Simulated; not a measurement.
# Al2CdTe4, a composed functional: a self-consistent calculation at fixed positions

Program: an electronic-structure code (development build), plane waves with its own PAW datasets. The cell is a known structure type with other elements put in, at an estimated volume. It was generated, and needn't be a real material.

## Input

Lengths are in Å, energies in eV and positions fractional. Keys for the starting density, mixing and convergence are left out.

```yaml
crystal:
  lattice:
    - [0.0, 5.996719, 0.0]
    - [5.996719, 0.0, 0.0]
    - [2.998359, 2.998359, -6.107206]
  atoms:
    - { symbol: Al, position: [0.5, 0.5, 0.0] }
    - { symbol: Cd, position: [0.0, 0.0, 0.0] }
    - { symbol: Al, position: [0.75, 0.25, 0.5] }
    - { symbol: Te, position: [0.375, 0.375, 0.75] }
    - { symbol: Te, position: [0.625, 0.125, 0.25] }
    - { symbol: Te, position: [0.875, 0.875, 0.75] }
    - { symbol: Te, position: [0.125, 0.625, 0.25] }
kpoints:
  mp_grid: { grid: [4, 4, 3], shift: [0.0, 0.0, 0.5] }
magnetization:
  spin_polarized: false
scf:
  occupations: { method: fermi_dirac }
  lower_state_search: "off"
hamiltonian:
  pseudopotentials: { kind: paw }
  xc: { exchange: { pbe: 0.26, slater: 0.74 }, correlation: pbesol }
basis:
  ecutwfc: 420
```

## Result

- Free energy: -36479.1767 eV per cell, -5211.3110 eV per atom (its zero depends on the PAW datasets)
- Energy extrapolated to zero smearing: -36479.1767 eV per cell
- Valence electrons: 90
- k-points at the start of the run: 26
- Spin: not polarised

Electrons near each atom are the smooth valence density's integral over a sphere (radii in Å: Al 1.40, Cd 1.40, Te 1.40). The spheres may overlap, only waves up to 11 Å⁻¹ are summed, and the values aren't ionic charges.

| Atom | Electrons |
|---|---|
| Al 1 | 2.10 |
| Cd 2 | 19.03 |
| Al 3 | 2.10 |
| Te 4 | 14.24 |
| Te 5 | 14.24 |
| Te 6 | 14.24 |
| Te 7 | 14.24 |

Long-wave Fourier components of the smooth valence density, as its integral over the cell times exp(-iG·r), in electrons:

| h k l | d, Å | Re | Im |
|---|---|---|---|
| 0 0 1 | 6.107 | 17.8 | 0.00 |
| 0 1 0 | 5.383 | 15.6 | -1.65 |
| 0 1 1 | 5.383 | 15.6 | 1.65 |
| 1 0 0 | 5.383 | 15.6 | 1.65 |
| 1 0 1 | 5.383 | 15.6 | -1.65 |
| 1 1 1 | 4.240 | 15.9 | 0.00 |
| 1 -1 0 | 4.240 | 15.9 | 0.00 |
| 1 1 2 | 3.483 | 16.2 | -42.3 |
| 1 1 0 | 3.483 | 16.2 | 42.3 |
| 1 -1 1 | 3.483 | 16.2 | 42.3 |
| 1 -1 -1 | 3.483 | 16.2 | -42.3 |
| 0 1 2 | 3.369 | 13.8 | -0.56 |
| 1 0 2 | 3.369 | 13.8 | 0.56 |
| 0 1 -1 | 3.369 | 13.8 | 0.56 |

This state isn't known to be the ground state.
